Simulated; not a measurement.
# O9BaTa2Bi2, r2SCAN: a self-consistent calculation at fixed positions

Program: an electronic-structure code (development build), plane waves with its own PAW datasets. The cell is disordered. It was generated, and needn't be a real material.

## Input

Lengths are in Å, energies in eV and positions fractional. Keys for the starting density, mixing and convergence are left out.

```yaml
crystal:
  lattice:
    - [5.189429, -1.780428, 0.954765]
    - [-0.414819, 6.618418, 1.81273]
    - [-1.686442, -0.177537, 5.863273]
  atoms:
    - { symbol: O, position: [0.280232, 0.546113, 0.371367] }
    - { symbol: O, position: [0.513931, 0.298914, 0.12633] }
    - { symbol: Ba, position: [0.653518, 0.786769, 0.707764] }
    - { symbol: Ta, position: [0.20779, 0.293347, 0.780277] }
    - { symbol: Ta, position: [0.788226, 0.041615, 0.150654] }
    - { symbol: O, position: [0.808014, 0.634439, 0.144902] }
    - { symbol: O, position: [0.34499, 0.284393, 0.40296] }
    - { symbol: O, position: [0.018128, 0.581385, 0.893455] }
    - { symbol: O, position: [0.139245, 0.372344, 0.17888] }
    - { symbol: O, position: [0.174212, 0.84705, 0.678212] }
    - { symbol: O, position: [0.002138, 0.691151, 0.476707] }
    - { symbol: O, position: [0.562592, 0.144698, 0.779394] }
    - { symbol: Bi, position: [0.785852, 0.341184, 0.443922] }
    - { symbol: Bi, position: [0.222193, 0.866441, 0.065934] }
kpoints:
  mp_grid: { grid: [4, 3, 3], shift: [0.0, 0.0, 0.5] }
magnetization:
  spin_polarized: false
scf:
  occupations: { method: fermi_dirac, width: 0.0708 }
  lower_state_search: "off"
hamiltonian:
  pseudopotentials: { kind: paw }
  xc: r2scan
basis:
  ecutwfc: 500
```

## Result

- Free energy: -55764.6756 eV per cell, -3983.1911 eV per atom (its zero depends on the PAW datasets)
- Energy extrapolated to zero smearing: -55764.5956 eV per cell
- Valence electrons: 120
- k-points at the start of the run: 19
- Spin: not polarised

Electrons near each atom are the smooth valence density's integral over a sphere (radii in Å: O 0.95, Ba 1.40, Ta 1.40, Bi 1.40). The spheres may overlap, only waves up to 11 Å⁻¹ are summed, and the values aren't ionic charges.

| Atom | Electrons |
|---|---|
| O 1 | 5.40 |
| O 2 | 5.43 |
| Ba 3 | 7.39 |
| Ta 4 | 10.61 |
| Ta 5 | 10.72 |
| O 6 | 5.49 |
| O 7 | 5.41 |
| O 8 | 5.38 |
| O 9 | 5.39 |
| O 10 | 5.42 |
| O 11 | 5.41 |
| O 12 | 5.54 |
| Bi 13 | 12.70 |
| Bi 14 | 12.72 |

Long-wave Fourier components of the smooth valence density, as its integral over the cell times exp(-iG·r), in electrons:

| h k l | d, Å | Re | Im |
|---|---|---|---|
| 0 1 0 | 6.344 | -5.33 | -7.98 |
| 0 0 1 | 5.922 | 4.90 | -7.85 |
| 1 0 0 | 5.278 | 10.0 | -6.30 |
| 0 1 1 | 4.925 | 9.06 | 12.2 |
| 1 -1 0 | 4.862 | -10.9 | -9.52 |
| 1 -1 -1 | 4.144 | -0.35 | -2.77 |
| 1 0 -1 | 3.954 | -5.98 | -3.36 |
| 1 0 1 | 3.927 | 7.70 | -7.71 |
| 0 1 -1 | 3.908 | 16.7 | -0.41 |
| 1 1 0 | 3.554 | -4.40 | 15.6 |
| 1 -1 1 | 3.463 | 2.82 | -0.15 |
| 1 1 1 | 3.227 | 1.25 | -9.60 |
| 1 -2 0 | 3.188 | -12.6 | 6.37 |
| 0 2 0 | 3.172 | -15.9 | 11.9 |

This state isn't known to be the ground state.
